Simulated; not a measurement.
# SiHf4Se8, r2SCAN: a self-consistent calculation at fixed positions

Program: an electronic-structure code (development build), plane waves with its own PAW datasets. The cell is a known structure type with other elements put in, at an estimated volume. It was generated, and needn't be a real material.

## Input

Lengths are in Å, energies in eV and positions fractional. Keys for the starting density, mixing and convergence are left out.

```yaml
crystal:
  lattice:
    - [0.0, 5.191289, 5.191289]
    - [5.191289, 0.0, 5.191289]
    - [5.191289, 5.191289, 0.0]
  atoms:
    - { symbol: Si, position: [0.0, 0.0, 0.0] }
    - { symbol: Hf, position: [0.60247, 0.60247, 0.60247] }
    - { symbol: Hf, position: [0.19259, 0.60247, 0.60247] }
    - { symbol: Hf, position: [0.60247, 0.60247, 0.19259] }
    - { symbol: Hf, position: [0.60247, 0.19259, 0.60247] }
    - { symbol: Se, position: [0.3643, 0.3643, 0.3643] }
    - { symbol: Se, position: [0.9071, 0.3643, 0.3643] }
    - { symbol: Se, position: [0.3643, 0.3643, 0.9071] }
    - { symbol: Se, position: [0.3643, 0.9071, 0.3643] }
    - { symbol: Se, position: [0.8646, 0.8646, 0.8646] }
    - { symbol: Se, position: [0.4062, 0.8646, 0.8646] }
    - { symbol: Se, position: [0.8646, 0.8646, 0.4062] }
    - { symbol: Se, position: [0.8646, 0.4062, 0.8646] }
kpoints:
  mp_grid: { grid: [3, 3, 3], shift: [0.0, 0.0, 0.0] }
magnetization:
  spin_polarized: false
scf:
  occupations: { method: fermi_dirac }
  lower_state_search: "off"
hamiltonian:
  pseudopotentials: { kind: paw }
  xc: r2scan
basis:
  ecutwfc: 500
```

## Result

- Free energy: -107410.1886 eV per cell, -8262.3222 eV per atom (its zero depends on the PAW datasets)
- Energy extrapolated to zero smearing: -107410.0647 eV per cell
- Valence electrons: 236
- k-points at the start of the run: 4
- Spin: not polarised

Electrons near each atom are the smooth valence density's integral over a sphere (radii in Å: Si 1.40, Hf 1.40, Se 1.40). The spheres may overlap, only waves up to 11 Å⁻¹ are summed, and the values aren't ionic charges.

| Atom | Electrons |
|---|---|
| Si 1 | 3.22 |
| Hf 2 | 24.26 |
| Hf 3 | 24.26 |
| Hf 4 | 24.26 |
| Hf 5 | 24.26 |
| Se 6 | 15.37 |
| Se 7 | 15.37 |
| Se 8 | 15.37 |
| Se 9 | 15.37 |
| Se 10 | 15.22 |
| Se 11 | 15.22 |
| Se 12 | 15.22 |
| Se 13 | 15.22 |

Long-wave Fourier components of the smooth valence density, as its integral over the cell times exp(-iG·r), in electrons:

| h k l | d, Å | Re | Im |
|---|---|---|---|
| 0 1 0 | 5.994 | -44.5 | 19.7 |
| 1 0 0 | 5.994 | -44.5 | 19.7 |
| 0 0 1 | 5.994 | -44.5 | 19.7 |
| 1 1 1 | 5.994 | -44.5 | -19.7 |
| 0 1 1 | 5.191 | 12.8 | 0.00 |
| 1 0 1 | 5.191 | 12.8 | 0.00 |
| 1 1 0 | 5.191 | 12.8 | 0.00 |
| 1 -1 0 | 3.671 | 9.33 | 0.00 |
| 0 1 -1 | 3.671 | 9.33 | 0.00 |
| 1 0 -1 | 3.671 | 9.33 | 0.00 |
| 1 2 1 | 3.671 | 9.33 | 0.00 |
| 2 1 1 | 3.671 | 9.33 | 0.00 |
| 1 1 2 | 3.671 | 9.33 | 0.00 |
| 0 2 1 | 3.131 | 17.1 | 24.1 |

This state isn't known to be the ground state.
